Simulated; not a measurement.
# Sb4V2O10, revPBE: a self-consistent calculation at fixed positions

Program: an electronic-structure code (development build), plane waves with its own PAW datasets. The cell is strained, with displaced atoms. It was generated, and needn't be a real material.

## Input

Lengths are in Å, energies in eV and positions fractional. Keys for the starting density, mixing and convergence are left out.

```yaml
crystal:
  lattice:
    - [8.9214443, 2.27575936, -0.05845565]
    - [8.93366287, -2.32162361, -0.01593401]
    - [0.51267764, 0.04734427, -5.32891985]
  atoms:
    - { symbol: Sb, position: [0.90157011, 0.4189098, 0.8295085] }
    - { symbol: Sb, position: [0.56078257, 0.11640662, 0.63783461] }
    - { symbol: Sb, position: [0.10255124, 0.57447963, 0.15408372] }
    - { symbol: Sb, position: [0.44502396, 0.89185528, 0.34182862] }
    - { symbol: V, position: [0.36688245, 0.6243465, 0.76400539] }
    - { symbol: V, position: [0.62752979, 0.3727684, 0.26617819] }
    - { symbol: O, position: [0.04732779, 0.95112559, 0.75691586] }
    - { symbol: O, position: [0.9528202, 0.04005294, 0.25444781] }
    - { symbol: O, position: [0.53995004, 0.58728547, 0.96324898] }
    - { symbol: O, position: [0.4343372, 0.42748842, 0.51627693] }
    - { symbol: O, position: [0.46208662, 0.40010603, 0.0399651] }
    - { symbol: O, position: [0.57950968, 0.5725258, 0.48174502] }
    - { symbol: O, position: [0.64409599, 0.76602712, 0.64498559] }
    - { symbol: O, position: [0.18084072, 0.40909479, 0.86242536] }
    - { symbol: O, position: [0.36850175, 0.22520219, 0.35226696] }
    - { symbol: O, position: [0.78738742, 0.63030758, 0.15060481] }
kpoints:
  mp_grid: { grid: [4, 4, 4], shift: [0.5, 0.5, 0.0] }
magnetization:
  spin_polarized: false
scf:
  occupations: { method: fermi_dirac }
  lower_state_search: "off"
hamiltonian:
  pseudopotentials: { kind: paw }
  xc: revpbe
basis:
  ecutwfc: 420
```

## Result

- Free energy: -37479.1604 eV per cell, -2342.4475 eV per atom (its zero depends on the PAW datasets)
- Energy extrapolated to zero smearing: -37479.0706 eV per cell
- Valence electrons: 146
- k-points at the start of the run: 32
- Spin: not polarised

Electrons near each atom are the smooth valence density's integral over a sphere (radii in Å: Sb 1.40, V 1.40, O 0.95). The spheres may overlap, only waves up to 11 Å⁻¹ are summed, and the values aren't ionic charges.

| Atom | Electrons |
|---|---|
| Sb 1 | 13.31 |
| Sb 2 | 13.45 |
| Sb 3 | 13.60 |
| Sb 4 | 13.70 |
| V 5 | 14.88 |
| V 6 | 14.74 |
| O 7 | 5.92 |
| O 8 | 5.87 |
| O 9 | 5.80 |
| O 10 | 5.87 |
| O 11 | 5.80 |
| O 12 | 5.77 |
| O 13 | 5.86 |
| O 14 | 5.80 |
| O 15 | 5.88 |
| O 16 | 5.84 |

Long-wave Fourier components of the smooth valence density, as its integral over the cell times exp(-iG·r), in electrons:

| h k l | d, Å | Re | Im |
|---|---|---|---|
| 1 1 0 | 8.883 | 5.88 | 1.73 |
| 0 0 1 | 5.326 | -1.97 | -0.81 |
| 1 1 1 | 4.784 | 3.94 | 1.75 |
| 0 1 0 | 4.458 | -31.8 | 0.04 |
| 1 0 0 | 4.443 | -29.7 | 1.00 |
| 2 2 0 | 4.441 | 10.4 | 2.33 |
| 1 1 -1 | 4.379 | -0.87 | -0.87 |
| 1 2 0 | 3.643 | 9.54 | -1.70 |
| 2 1 0 | 3.619 | 7.86 | -0.75 |
| 2 2 1 | 3.592 | 2.38 | -2.46 |
| 1 0 1 | 3.486 | 26.4 | -0.58 |
| 0 1 1 | 3.431 | -23.2 | 0.49 |
| 0 1 -1 | 3.406 | -20.5 | 4.20 |
| 1 0 -1 | 3.342 | 21.9 | -5.52 |

This state isn't known to be the ground state.
